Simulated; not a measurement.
# BeGa7P8, PBE: a self-consistent calculation at fixed positions

Program: an electronic-structure code (development build), plane waves with its own PAW datasets. The cell is a crystal's, with a point defect. It was generated, and needn't be a real material.

## Input

Lengths are in Å, energies in eV and positions fractional. Keys for the starting density, mixing and convergence are left out.

```yaml
crystal:
  lattice:
    - [0.0, 5.50021693, 5.50021693]
    - [5.50021693, 0.0, 5.50021693]
    - [5.50021693, 5.50021693, 0.0]
  atoms:
    - { symbol: Be, position: [0.0, 0.0, 0.0] }
    - { symbol: Ga, position: [0.0, 0.0, 0.5] }
    - { symbol: Ga, position: [0.0, 0.5, 0.0] }
    - { symbol: Ga, position: [0.0, 0.5, 0.5] }
    - { symbol: Ga, position: [0.5, 0.0, 0.0] }
    - { symbol: Ga, position: [0.5, 0.0, 0.5] }
    - { symbol: Ga, position: [0.5, 0.5, 0.0] }
    - { symbol: Ga, position: [0.5, 0.5, 0.5] }
    - { symbol: P, position: [0.124878341, 0.124878341, 0.124878341], spin: 0.25 }
    - { symbol: P, position: [0.124878341, 0.124878341, 0.625364976], spin: 0.25 }
    - { symbol: P, position: [0.124878341, 0.625364976, 0.124878341], spin: 0.25 }
    - { symbol: P, position: [0.125, 0.625, 0.625] }
    - { symbol: P, position: [0.625364976, 0.124878341, 0.124878341], spin: 0.25 }
    - { symbol: P, position: [0.625, 0.125, 0.625] }
    - { symbol: P, position: [0.625, 0.625, 0.125] }
    - { symbol: P, position: [0.625, 0.625, 0.625] }
kpoints:
  mp_grid: { grid: [3, 3, 3], shift: [0.0, 0.0, 0.0] }
magnetization:
  spin_polarized: true
scf:
  occupations: { method: gaussian, width: 0.0456 }
hamiltonian:
  pseudopotentials: { kind: paw }
  xc: pbe
basis:
  ecutwfc: 420
```

## Result

- Free energy: -32624.7962 eV per cell, -2039.0498 eV per atom (its zero depends on the PAW datasets)
- Energy extrapolated to zero smearing: -32624.7892 eV per cell
- Valence electrons: 133
- k-points at the start of the run: 4
- Spin: collinear, with every site's spin moment under 0.01 μB

Electrons near each atom are the smooth valence density's integral over a sphere (radii in Å: Be 1.31, Ga 1.40, P 1.39). The spheres may overlap, only waves up to 11 Å⁻¹ are summed, and the values aren't ionic charges.

| Atom | Electrons |
|---|---|
| Be 1 | 1.65 |
| Ga 2 | 12.24 |
| Ga 3 | 12.24 |
| Ga 4 | 12.24 |
| Ga 5 | 12.24 |
| Ga 6 | 12.24 |
| Ga 7 | 12.24 |
| Ga 8 | 12.23 |
| P 9 | 4.55 |
| P 10 | 4.55 |
| P 11 | 4.55 |
| P 12 | 4.61 |
| P 13 | 4.55 |
| P 14 | 4.61 |
| P 15 | 4.61 |
| P 16 | 4.61 |

Long-wave Fourier components of the smooth valence density, as its integral over the cell times exp(-iG·r), in electrons:

| h k l | d, Å | Re | Im |
|---|---|---|---|
| 0 0 1 | 6.351 | -10.2 | -0.03 |
| 0 1 0 | 6.351 | -10.2 | -0.03 |
| 1 0 0 | 6.351 | -10.2 | -0.03 |
| 1 1 1 | 6.351 | -10.2 | 0.03 |
| 0 1 1 | 5.500 | -10.0 | 0.00 |
| 1 0 1 | 5.500 | -10.0 | 0.00 |
| 1 1 0 | 5.500 | -10.0 | 0.00 |
| 1 2 1 | 3.889 | -9.27 | 0.00 |
| 2 1 1 | 3.889 | -9.27 | 0.00 |
| 0 1 -1 | 3.889 | -9.27 | 0.00 |
| 1 0 -1 | 3.889 | -9.27 | 0.00 |
| 1 1 2 | 3.889 | -9.27 | 0.00 |
| 1 -1 0 | 3.889 | -9.27 | 0.00 |
| 0 1 2 | 3.317 | -8.86 | 0.04 |

This state isn't known to be the ground state.
